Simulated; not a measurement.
# Pd2Tb, PBE: a self-consistent calculation at fixed positions

Program: an electronic-structure code (development build), plane waves with its own PAW datasets. The cell is a known structure type with other elements put in, then strained and with its atoms displaced. It was generated, and needn't be a real material.

## Input

Lengths are in Å, energies in eV and positions fractional. Keys for the starting density, mixing and convergence are left out.

```yaml
crystal:
  lattice:
    - [-0.02132, 3.639727, -0.001248]
    - [3.565464, -0.02132, 0.021073]
    - [1.746349, 1.810727, -4.275714]
  atoms:
    - { symbol: Pd, position: [0.363849, 0.361948, 0.29657], spin: 1.0 }
    - { symbol: Pd, position: [0.633946, 0.703002, 0.68167], spin: 1.0 }
    - { symbol: Tb, position: [0.067175, 0.018227, 0.989001], spin: 6.0 }
kpoints:
  mp_grid: { grid: [5, 5, 4], shift: [0.0, 0.0, 0.0] }
magnetization:
  spin_polarized: true
scf:
  occupations: { method: fermi_dirac }
hamiltonian:
  pseudopotentials: { kind: paw }
  xc: pbe
basis:
  ecutwfc: 420
```

## Result

- Free energy: -23891.1373 eV per cell, -7963.7124 eV per atom (its zero depends on the PAW datasets)
- Energy extrapolated to zero smearing: -23891.0288 eV per cell
- Valence electrons: 55
- k-points at the start of the run: 51
- Spin: collinear
- Total spin moment of the cell: about 6.2 μB

Electrons near each atom are the smooth valence density's integral over a sphere (radii in Å: Pd 1.40, Tb 1.40). The spheres may overlap, only waves up to 11 Å⁻¹ are summed, and the values aren't ionic charges. The spin moments are the program's own, from other spheres that don't overlap.

| Atom | Electrons | Spin moment, μB |
|---|---|---|
| Pd 1 | 17.38 | 0.05 |
| Pd 2 | 17.40 | 0.06 |
| Tb 3 | 16.98 | 5.93 |

Long-wave Fourier components of the smooth valence density, as its integral over the cell times exp(-iG·r), in electrons:

| h k l | d, Å | Re | Im |
|---|---|---|---|
| 0 0 1 | 4.285 | 4.22 | 0.30 |
| 1 0 1 | 3.351 | -0.12 | -5.22 |
| 1 0 0 | 3.349 | -5.38 | -5.25 |
| 0 1 0 | 3.306 | 0.51 | 1.02 |
| 0 1 1 | 3.278 | -3.87 | 1.65 |
| 1 -1 0 | 2.562 | 28.8 | 1.09 |
| 1 1 1 | 2.532 | 28.6 | -7.02 |
| 1 0 2 | 2.248 | 25.5 | 0.03 |
| 1 0 -1 | 2.247 | 23.9 | -5.11 |
| 0 1 -1 | 2.243 | 25.2 | -6.22 |
| 0 1 2 | 2.217 | 24.6 | -0.88 |
| 1 -1 1 | 2.208 | -0.59 | -4.61 |
| 1 -1 -1 | 2.190 | 5.69 | -3.44 |
| 1 1 0 | 2.188 | 1.73 | -3.24 |

This state isn't known to be the ground state. An open f shell has many self-consistent states, and a run often ends in a higher one.
